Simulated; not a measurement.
# Sb2, PBE: a self-consistent calculation at fixed positions

Program: an electronic-structure code (development build), plane waves with its own PAW datasets. The cell is a known structure type with other elements put in, at an estimated volume. It was generated, and needn't be a real material.

## Input

Lengths are in Å, energies in eV and positions fractional. Keys for the starting density, mixing and convergence are left out.

```yaml
crystal:
  lattice:
    - [2.163427, 3.747163, 0.0]
    - [-2.163427, 3.747163, 0.0]
    - [-2.163427, 1.249051, 3.760356]
  atoms:
    - { symbol: Sb, position: [0.23401, 0.53198, 0.70203] }
    - { symbol: Sb, position: [0.76599, 0.46802, 0.29797] }
kpoints:
  mp_grid: { grid: [5, 6, 5], shift: [0.5, 0.5, 0.0] }
magnetization:
  spin_polarized: false
scf:
  occupations: { method: gaussian, width: 0.0119 }
  lower_state_search: "off"
hamiltonian:
  pseudopotentials: { kind: paw }
  xc: pbe
basis:
  ecutwfc: 420
```

## Result

- Free energy: -12968.9495 eV per cell, -6484.4747 eV per atom (its zero depends on the PAW datasets)
- Energy extrapolated to zero smearing: -12968.9495 eV per cell
- Valence electrons: 30
- k-points at the start of the run: 75
- Spin: not polarised

Electrons near each atom are the smooth valence density's integral over a sphere (radii in Å: Sb 1.40). The spheres may overlap, only waves up to 11 Å⁻¹ are summed, and the values aren't ionic charges.

| Atom | Electrons |
|---|---|
| Sb 1 | 13.04 |
| Sb 2 | 13.04 |

Long-wave Fourier components of the smooth valence density, as its integral over the cell times exp(-iG·r), in electrons:

| h k l | d, Å | Re | Im |
|---|---|---|---|
| 0 0 1 | 3.760 | -6.16 | 0.00 |
| 0 1 1 | 3.556 | 2.01 | 0.00 |
| 1 0 0 | 3.556 | 2.01 | 0.00 |
| 1 1 0 | 3.556 | 2.02 | 0.00 |
| 0 1 0 | 3.121 | -17.9 | 0.00 |
| 1 0 -1 | 3.121 | -17.9 | 0.00 |
| 1 1 1 | 3.121 | -17.9 | 0.00 |
| 0 1 2 | 2.253 | 12.3 | 0.00 |
| 1 0 1 | 2.253 | 12.3 | 0.00 |
| 1 1 -1 | 2.253 | 12.3 | 0.00 |
| 1 -1 -1 | 2.163 | 12.8 | 0.00 |
| 1 2 1 | 2.163 | 12.8 | 0.00 |
| 2 1 0 | 2.163 | 12.8 | 0.00 |
| 0 1 -1 | 1.933 | 5.39 | 0.00 |

This state isn't known to be the ground state.
